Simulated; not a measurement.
# CoPd, PBE: a self-consistent calculation at fixed positions

Program: an electronic-structure code (development build), plane waves with its own PAW datasets. The cell is a known structure type with other elements put in, at an estimated volume. It was generated, and needn't be a real material.

## Input

Lengths are in Å, energies in eV and positions fractional. Keys for the starting density, mixing and convergence are left out.

```yaml
crystal:
  lattice:
    - [2.922356, 0.0, 0.0]
    - [0.0, 2.922356, 0.0]
    - [0.0, 0.0, 2.922356]
  atoms:
    - { symbol: Co, position: [0.0, 0.0, 0.0] }
    - { symbol: Pd, position: [0.5, 0.5, 0.5] }
kpoints:
  mp_grid: { grid: [6, 6, 6], shift: [0.5, 0.5, 0.5] }
magnetization:
  spin_polarized: false
scf:
  occupations: { method: fermi_dirac, width: 0.0207 }
  lower_state_search: "off"
hamiltonian:
  pseudopotentials: { kind: paw }
  xc: pbe
basis:
  ecutwfc: 420
```

## Result

- Free energy: -12098.2360 eV per cell, -6049.1180 eV per atom (its zero depends on the PAW datasets)
- Energy extrapolated to zero smearing: -12098.2319 eV per cell
- Valence electrons: 35
- k-points at the start of the run: 10
- Spin: not polarised

Electrons near each atom are the smooth valence density's integral over a sphere (radii in Å: Co 1.39, Pd 1.40). The spheres may overlap, only waves up to 11 Å⁻¹ are summed, and the values aren't ionic charges.

| Atom | Electrons |
|---|---|
| Co 1 | 16.90 |
| Pd 2 | 17.71 |

Long-wave Fourier components of the smooth valence density, as the integral over the cell of the density times exp(-iG·r), in electrons:

| h k l | d, Å | Re | Im |
|---|---|---|---|
| 0 0 1 | 2.922 | 1.04 | 0.00 |
| 0 1 0 | 2.922 | 1.04 | 0.00 |
| 1 0 0 | 2.922 | 1.04 | 0.00 |
| 0 1 1 | 2.066 | 17.5 | 0.00 |
| 0 1 -1 | 2.066 | 17.5 | 0.00 |
| 1 0 1 | 2.066 | 17.5 | 0.00 |
| 1 0 -1 | 2.066 | 17.5 | 0.00 |
| 1 1 0 | 2.066 | 17.5 | 0.00 |
| 1 -1 0 | 2.066 | 17.5 | 0.00 |
| 1 1 1 | 1.687 | 2.65 | 0.00 |
| 1 1 -1 | 1.687 | 2.65 | 0.00 |
| 1 -1 1 | 1.687 | 2.65 | 0.00 |
| 1 -1 -1 | 1.687 | 2.65 | 0.00 |
| 0 0 2 | 1.461 | 10.8 | 0.00 |

This state isn't known to be the ground state. Spin polarisation was switched off, and a magnetic state may lie much lower.
